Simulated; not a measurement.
# Cs2Au2Te2, r2SCAN: a self-consistent calculation at fixed positions

Program: an electronic-structure code (development build), plane waves with its own PAW datasets. The cell is strained, with displaced atoms. It was generated, and needn't be a real material.

## Input

Lengths are in Å, energies in eV and positions fractional. Keys for the starting density, mixing and convergence are left out.

```yaml
crystal:
  lattice:
    - [6.034301, -0.130738, -0.028302]
    - [-0.11213, 5.091372, -0.178346]
    - [-0.032681, -0.240115, 7.35533]
  atoms:
    - { symbol: Cs, position: [0.274787, 0.510005, 0.690953] }
    - { symbol: Cs, position: [0.705932, 0.482466, 0.284009] }
    - { symbol: Au, position: [0.967736, 0.011358, 0.008346] }
    - { symbol: Au, position: [0.479555, 0.048802, 0.017833] }
    - { symbol: Te, position: [0.254756, 0.979015, 0.304865] }
    - { symbol: Te, position: [0.762505, 0.992379, 0.726333] }
kpoints:
  mp_grid: { grid: [3, 4, 3], shift: [0.0, 0.0, 0.0] }
magnetization:
  spin_polarized: false
scf:
  occupations: { method: fermi_dirac }
  lower_state_search: "off"
hamiltonian:
  pseudopotentials: { kind: paw }
  xc: r2scan
basis:
  ecutwfc: 500
```

## Result

- Free energy: -51692.6485 eV per cell, -8615.4414 eV per atom (its zero depends on the PAW datasets)
- Energy extrapolated to zero smearing: -51692.6484 eV per cell
- Valence electrons: 88
- k-points at the start of the run: 19
- Spin: not polarised

Electrons near each atom are the smooth valence density's integral over a sphere (radii in Å: Cs 1.40, Au 1.40, Te 1.40). The spheres may overlap, only waves up to 11 Å⁻¹ are summed, and the values aren't ionic charges.

| Atom | Electrons |
|---|---|
| Cs 1 | 6.69 |
| Cs 2 | 6.71 |
| Au 3 | 17.96 |
| Au 4 | 17.90 |
| Te 5 | 14.20 |
| Te 6 | 14.27 |

Long-wave Fourier components of the smooth valence density, as the integral over the cell of the density times exp(-iG·r), in electrons:

| h k l | d, Å | Re | Im |
|---|---|---|---|
| 0 0 1 | 7.342 | 23.5 | -2.51 |
| 1 0 0 | 6.030 | -2.34 | 1.01 |
| 0 1 0 | 5.079 | 45.3 | -3.90 |
| 1 0 -1 | 4.686 | 14.8 | 1.47 |
| 1 0 1 | 4.634 | -13.7 | 7.28 |
| 0 1 -1 | 4.316 | 26.5 | -4.60 |
| 0 1 1 | 4.050 | 24.7 | -7.39 |
| 1 -1 0 | 3.972 | 1.57 | -2.04 |
| 1 1 0 | 3.803 | 4.14 | 4.55 |
| 0 0 2 | 3.671 | 0.82 | -1.75 |
| 1 -1 1 | 3.562 | -27.6 | 2.77 |
| 1 1 -1 | 3.460 | 25.9 | 5.99 |
| 1 -1 -1 | 3.429 | 28.3 | -3.86 |
| 1 1 1 | 3.299 | -26.3 | 4.76 |

This state isn't known to be the ground state.
